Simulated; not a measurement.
# Sc3GeB, r2SCAN: a self-consistent calculation at fixed positions

Program: an electronic-structure code (development build), plane waves with its own PAW datasets. The cell is a known structure type with other elements put in, then strained and with its atoms displaced. It was generated, and needn't be a real material.

## Input

Lengths are in Å, energies in eV and positions fractional. Keys for the starting density, mixing and convergence are left out.

```yaml
crystal:
  lattice:
    - [4.484446, 0.001338, -0.005723]
    - [0.001338, 4.476939, 0.012211]
    - [-0.005723, 0.012211, 4.421329]
  atoms:
    - { symbol: Sc, position: [0.969218, 0.522168, 0.420655] }
    - { symbol: Sc, position: [0.474509, 0.972078, 0.51083] }
    - { symbol: Sc, position: [0.496611, 0.507845, 0.95015] }
    - { symbol: Ge, position: [0.98615, 0.992069, 0.974473] }
    - { symbol: B, position: [0.498137, 0.522922, 0.493027] }
kpoints:
  mp_grid: { grid: [4, 4, 4], shift: [0.5, 0.5, 0.5] }
magnetization:
  spin_polarized: false
scf:
  occupations: { method: fermi_dirac, width: 0.0115 }
  lower_state_search: "off"
hamiltonian:
  pseudopotentials: { kind: paw }
  xc: r2scan
basis:
  ecutwfc: 500
```

## Result

- Free energy: -10883.2407 eV per cell, -2176.6481 eV per atom (its zero depends on the PAW datasets)
- Energy extrapolated to zero smearing: -10883.2407 eV per cell
- Valence electrons: 50
- k-points at the start of the run: 32
- Spin: not polarised

Electrons near each atom are the smooth valence density's integral over a sphere (radii in Å: Sc 1.40, Ge 1.40, B 1.15). The spheres may overlap, only waves up to 11 Å⁻¹ are summed, and the values aren't ionic charges.

| Atom | Electrons |
|---|---|
| Sc 1 | 9.73 |
| Sc 2 | 9.84 |
| Sc 3 | 9.88 |
| Ge 4 | 12.92 |
| B 5 | 3.32 |

Long-wave Fourier components of the smooth valence density, as its integral over the cell times exp(-iG·r), in electrons:

| h k l | d, Å | Re | Im |
|---|---|---|---|
| 1 0 0 | 4.484 | 0.91 | 1.11 |
| 0 1 0 | 4.477 | 1.00 | 3.99 |
| 0 0 1 | 4.421 | 1.49 | 0.95 |
| 1 1 0 | 3.169 | 5.53 | -1.63 |
| 1 -1 0 | 3.167 | 5.57 | -0.92 |
| 0 1 1 | 3.155 | 4.86 | 1.74 |
| 1 0 -1 | 3.152 | 5.62 | 4.56 |
| 1 0 1 | 3.144 | 6.78 | -3.22 |
| 0 1 -1 | 3.137 | 4.41 | -4.57 |
| 1 -1 -1 | 2.582 | 23.9 | -3.18 |
| 1 1 1 | 2.578 | 22.5 | 8.63 |
| 1 1 -1 | 2.573 | 22.8 | -2.02 |
| 1 -1 1 | 2.568 | 21.7 | 7.13 |
| 2 0 0 | 2.242 | 22.2 | 4.75 |

This state isn't known to be the ground state.
